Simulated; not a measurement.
# ReLa, PBE: a self-consistent calculation at fixed positions

Program: an electronic-structure code (development build), plane waves with its own PAW datasets. The cell is a known structure type with other elements put in, then strained and with its atoms displaced. It was generated, and needn't be a real material.

## Input

Lengths are in Å, energies in eV and positions fractional. Keys for the starting density, mixing and convergence are left out.

```yaml
crystal:
  lattice:
    - [3.591535, 0.005395, -0.017024]
    - [0.005395, 3.559986, 0.004008]
    - [-0.017024, 0.004008, 3.600825]
  atoms:
    - { symbol: Re, position: [0.009197, 0.952924, 0.011795] }
    - { symbol: La, position: [0.45571, 0.503367, 0.476511] }
kpoints:
  mp_grid: { grid: [5, 5, 5], shift: [0.5, 0.5, 0.5] }
magnetization:
  spin_polarized: false
scf:
  occupations: { method: fermi_dirac }
  lower_state_search: "off"
hamiltonian:
  pseudopotentials: { kind: paw }
  xc: pbe
basis:
  ecutwfc: 420
```

## Result

- Free energy: -17116.4261 eV per cell, -8558.2130 eV per atom (its zero depends on the PAW datasets)
- Energy extrapolated to zero smearing: -17116.3604 eV per cell
- Valence electrons: 26
- k-points at the start of the run: 63
- Spin: not polarised

Electrons near each atom are the smooth valence density's integral over a sphere (radii in Å: Re 1.40, La 1.40). The spheres may overlap, only waves up to 11 Å⁻¹ are summed, and the values aren't ionic charges.

| Atom | Electrons |
|---|---|
| Re 1 | 13.51 |
| La 2 | 8.50 |

Long-wave Fourier components of the smooth valence density, as its integral over the cell times exp(-iG·r), in electrons:

| h k l | d, Å | Re | Im |
|---|---|---|---|
| 0 0 1 | 3.601 | 4.49 | -1.53 |
| 1 0 0 | 3.591 | 4.64 | -2.05 |
| 0 1 0 | 3.560 | 4.02 | 2.96 |
| 1 0 -1 | 2.555 | 9.64 | 0.48 |
| 0 1 1 | 2.534 | 9.34 | 1.83 |
| 1 1 0 | 2.532 | 9.24 | 2.29 |
| 1 0 1 | 2.531 | 9.19 | 0.27 |
| 0 1 -1 | 2.529 | 8.99 | 1.96 |
| 1 -1 0 | 2.525 | 8.92 | -1.49 |
| 1 1 -1 | 2.076 | 2.99 | 1.31 |
| 1 -1 -1 | 2.075 | 3.04 | -1.59 |
| 1 1 1 | 2.066 | 3.27 | 0.15 |
| 1 -1 1 | 2.059 | 2.89 | -2.67 |
| 0 0 2 | 1.800 | 4.34 | -0.29 |

This state isn't known to be the ground state.
